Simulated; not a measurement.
# LaCuGa3, PBE with spin-orbit coupling: a self-consistent calculation at fixed positions

Program: an electronic-structure code (development build), plane waves with its own PAW datasets. The cell is strained, with displaced atoms. It was generated, and needn't be a real material.

## Input

Lengths are in Å, energies in eV and positions fractional. Keys for the starting density, mixing and convergence are left out.

```yaml
crystal:
  lattice:
    - [-0.097724, 4.332159, -0.008908]
    - [4.316038, -0.097724, 0.018344]
    - [2.086786, 2.128082, -5.309016]
  atoms:
    - { symbol: La, position: [0.15059, 0.130394, 0.712694] }
    - { symbol: Cu, position: [0.556663, 0.569047, 0.972839] }
    - { symbol: Ga, position: [0.835267, 0.356507, 0.262458] }
    - { symbol: Ga, position: [0.352164, 0.883784, 0.235407] }
    - { symbol: Ga, position: [0.809033, 0.79944, 0.462966] }
kpoints:
  mp_grid: { grid: [5, 5, 4], shift: [0.5, 0.5, 0.5] }
magnetization:
  noncollinear: true
  spin_orbit: true
scf:
  occupations: { method: methfessel_paxton, width: 0.281 }
hamiltonian:
  pseudopotentials: { kind: paw_fr }
  xc: pbe
basis:
  ecutwfc: 420
```

## Result

- Free energy: -24231.5590 eV per cell, -4846.3118 eV per atom (its zero depends on the PAW datasets)
- Energy extrapolated to zero smearing: -24231.5565 eV per cell
- Valence electrons: 69
- k-points at the start of the run: 50
- Spin: spinor wavefunctions, with every site's spin moment under 0.01 μB

Electrons near each atom are the smooth valence density's integral over a sphere (radii in Å: La 1.40, Cu 1.40, Ga 1.40). The spheres may overlap, only waves up to 11 Å⁻¹ are summed, and the values aren't ionic charges.

| Atom | Electrons |
|---|---|
| La 1 | 8.18 |
| Cu 2 | 18.53 |
| Ga 3 | 12.23 |
| Ga 4 | 12.23 |
| Ga 5 | 12.42 |

Long-wave Fourier components of the smooth valence density, as its integral over the cell times exp(-iG·r), in electrons:

| h k l | d, Å | Re | Im |
|---|---|---|---|
| 0 0 1 | 5.314 | 4.39 | -14.8 |
| 1 0 1 | 4.014 | -13.9 | -3.37 |
| 0 1 0 | 4.008 | -6.18 | 11.2 |
| 1 0 0 | 4.004 | -8.90 | 11.2 |
| 0 1 1 | 3.985 | -13.3 | -1.21 |
| 1 -1 0 | 3.127 | 9.90 | -3.04 |
| 1 1 1 | 2.989 | 6.21 | -16.5 |
| 0 1 -1 | 2.749 | -16.9 | 1.02 |
| 1 0 2 | 2.747 | -19.4 | 11.5 |
| 1 0 -1 | 2.736 | -21.3 | -3.30 |
| 0 1 2 | 2.726 | -17.2 | 9.97 |
| 1 -1 1 | 2.705 | 1.66 | 21.9 |
| 1 -1 -1 | 2.684 | 7.12 | -18.5 |
| 0 0 2 | 2.657 | 1.09 | 6.75 |

This state isn't known to be the ground state.
